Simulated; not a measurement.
# F12Ag2Pd2, r2SCAN: a self-consistent calculation at fixed positions

Program: an electronic-structure code (development build), plane waves with its own PAW datasets. The cell matches entry 1509328 of the Crystallography Open Database, at 0.988 times its volume per atom.

## Input

Lengths are in Å, energies in eV and positions fractional. Keys for the starting density, mixing and convergence are left out.

```yaml
crystal:
  lattice:
    - [5.00294978, 0.0, 0.0]
    - [-2.60093628, 4.34584326, 0.0]
    - [-2.25711421, -1.2720321, 9.59244655]
  atoms:
    - { symbol: F, position: [0.4167, 0.3599, 0.1337] }
    - { symbol: F, position: [0.5833, 0.6401, 0.8663] }
    - { symbol: F, position: [0.5487, 0.0299, 0.364] }
    - { symbol: F, position: [0.4513, 0.9701, 0.636] }
    - { symbol: Ag, position: [0.0, 0.5, 0.5] }
    - { symbol: F, position: [0.8782, 0.7533, 0.3644] }
    - { symbol: F, position: [0.1218, 0.2467, 0.6356] }
    - { symbol: Ag, position: [0.0, 0.0, 0.0] }
    - { symbol: F, position: [0.249, 0.427, 0.3679] }
    - { symbol: F, position: [0.751, 0.573, 0.6321] }
    - { symbol: F, position: [0.7153, 0.9785, 0.1323] }
    - { symbol: F, position: [0.2847, 0.0215, 0.8677] }
    - { symbol: F, position: [0.1081, 0.6546, 0.1375] }
    - { symbol: F, position: [0.8919, 0.3454, 0.8625] }
    - { symbol: Pd, position: [0.48395, 0.70029, 0.25005] }
    - { symbol: Pd, position: [0.51605, 0.29971, 0.74995] }
kpoints:
  mp_grid: { grid: [4, 4, 2], shift: [0.5, 0.0, 0.5] }
magnetization:
  spin_polarized: false
scf:
  occupations: { method: fermi_dirac }
  lower_state_search: "off"
hamiltonian:
  pseudopotentials: { kind: paw }
  xc: r2scan
basis:
  ecutwfc: 500
```

## Result

- Free energy: -38883.8822 eV per cell, -2430.2426 eV per atom (its zero depends on the PAW datasets)
- Energy extrapolated to zero smearing: -38883.7380 eV per cell
- Valence electrons: 158
- k-points at the start of the run: 16
- Spin: not polarised

Electrons near each atom are the smooth valence density's integral over a sphere (radii in Å: F 0.96, Ag 1.40, Pd 1.40). The spheres may overlap, only waves up to 11 Å⁻¹ are summed, and the values aren't ionic charges.

| Atom | Electrons |
|---|---|
| F 1 | 6.72 |
| F 2 | 6.72 |
| F 3 | 6.72 |
| F 4 | 6.72 |
| Ag 5 | 17.92 |
| F 6 | 6.72 |
| F 7 | 6.72 |
| Ag 8 | 17.94 |
| F 9 | 6.71 |
| F 10 | 6.71 |
| F 11 | 6.72 |
| F 12 | 6.72 |
| F 13 | 6.72 |
| F 14 | 6.72 |
| Pd 15 | 18.30 |
| Pd 16 | 18.30 |

Long-wave Fourier components of the smooth valence density, as the integral over the cell of the density times exp(-iG·r), in electrons:

| h k l | d, Å | Re | Im |
|---|---|---|---|
| 0 0 2 | 4.796 | -6.82 | 0.00 |
| 1 -1 0 | 4.335 | 6.30 | 0.00 |
| 0 1 0 | 4.308 | -9.76 | 0.00 |
| 1 0 -1 | 4.227 | 3.43 | 0.00 |
| 1 -1 -1 | 4.177 | -4.85 | 0.00 |
| 1 0 0 | 4.144 | -3.97 | 0.00 |
| 0 1 -1 | 4.139 | -3.91 | 0.00 |
| 1 -1 1 | 3.757 | 57.6 | 0.00 |
| 0 1 1 | 3.750 | 56.2 | 0.00 |
| 1 0 -2 | 3.640 | 55.4 | 0.00 |
| 1 0 1 | 3.488 | -4.66 | 0.00 |
| 1 -1 -2 | 3.467 | -5.03 | 0.00 |
| 0 1 -2 | 3.438 | 9.76 | 0.00 |
| 0 0 3 | 3.197 | 0.05 | 0.00 |

This state isn't known to be the ground state.
